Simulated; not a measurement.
# La3Mg3Tl3, PBE: a self-consistent calculation at fixed positions

Program: an electronic-structure code (development build), plane waves with its own PAW datasets. The cell is strained, with displaced atoms. It was generated, and needn't be a real material.

## Input

Lengths are in Å, energies in eV and positions fractional. Keys for the starting density, mixing and convergence are left out.

```yaml
crystal:
  lattice:
    - [7.873851, 0.072268, -0.059661]
    - [-3.87434, 6.778227, 0.024491]
    - [-0.036488, -0.003771, 4.754579]
  atoms:
    - { symbol: La, position: [0.419809, 0.005008, 0.923624] }
    - { symbol: La, position: [0.664519, 0.597689, 0.971271] }
    - { symbol: La, position: [0.945394, 0.416663, 0.029563] }
    - { symbol: Mg, position: [0.773489, 0.992372, 0.500771] }
    - { symbol: Mg, position: [0.200017, 0.186942, 0.54525] }
    - { symbol: Mg, position: [0.041024, 0.76532, 0.557405] }
    - { symbol: Tl, position: [0.986559, 0.021102, 0.006193] }
    - { symbol: Tl, position: [0.636986, 0.32466, 0.586761] }
    - { symbol: Tl, position: [0.32088, 0.639251, 0.527177] }
kpoints:
  mp_grid: { grid: [3, 3, 4], shift: [0.5, 0.5, 0.5] }
magnetization:
  spin_polarized: false
scf:
  occupations: { method: fermi_dirac }
  lower_state_search: "off"
hamiltonian:
  pseudopotentials: { kind: paw }
  xc: pbe
basis:
  ecutwfc: 420
```

## Result

- Free energy: -58854.0924 eV per cell, -6539.3436 eV per atom (its zero depends on the PAW datasets)
- Energy extrapolated to zero smearing: -58853.9976 eV per cell
- Valence electrons: 102
- k-points at the start of the run: 18
- Spin: not polarised

Electrons near each atom are the smooth valence density's integral over a sphere (radii in Å: La 1.40, Mg 1.40, Tl 1.40). The spheres may overlap, only waves up to 11 Å⁻¹ are summed, and the values aren't ionic charges.

| Atom | Electrons |
|---|---|
| La 1 | 8.28 |
| La 2 | 8.34 |
| La 3 | 8.27 |
| Mg 4 | 8.92 |
| Mg 5 | 8.97 |
| Mg 6 | 9.00 |
| Tl 7 | 11.52 |
| Tl 8 | 11.65 |
| Tl 9 | 11.37 |

Long-wave Fourier components of the smooth valence density, as its integral over the cell times exp(-iG·r), in electrons:

| h k l | d, Å | Re | Im |
|---|---|---|---|
| 1 0 0 | 6.871 | 8.09 | 3.59 |
| 0 1 0 | 6.814 | 6.34 | -1.40 |
| 1 -1 0 | 6.763 | 3.26 | -5.02 |
| 0 0 1 | 4.754 | -12.7 | 15.1 |
| 1 1 0 | 3.966 | 14.2 | 1.05 |
| 2 -1 0 | 3.936 | 13.5 | 2.84 |
| 1 0 -1 | 3.935 | 3.35 | 13.1 |
| 1 -1 -1 | 3.912 | -5.48 | -1.55 |
| 1 -2 0 | 3.904 | 17.0 | 8.60 |
| 0 1 -1 | 3.901 | 0.56 | -2.13 |
| 0 1 1 | 3.896 | 2.72 | -1.06 |
| 1 0 1 | 3.884 | 6.13 | 4.06 |
| 1 -1 1 | 3.867 | 10.2 | -3.98 |
| 2 0 0 | 3.436 | -1.13 | -3.36 |

This state isn't known to be the ground state.
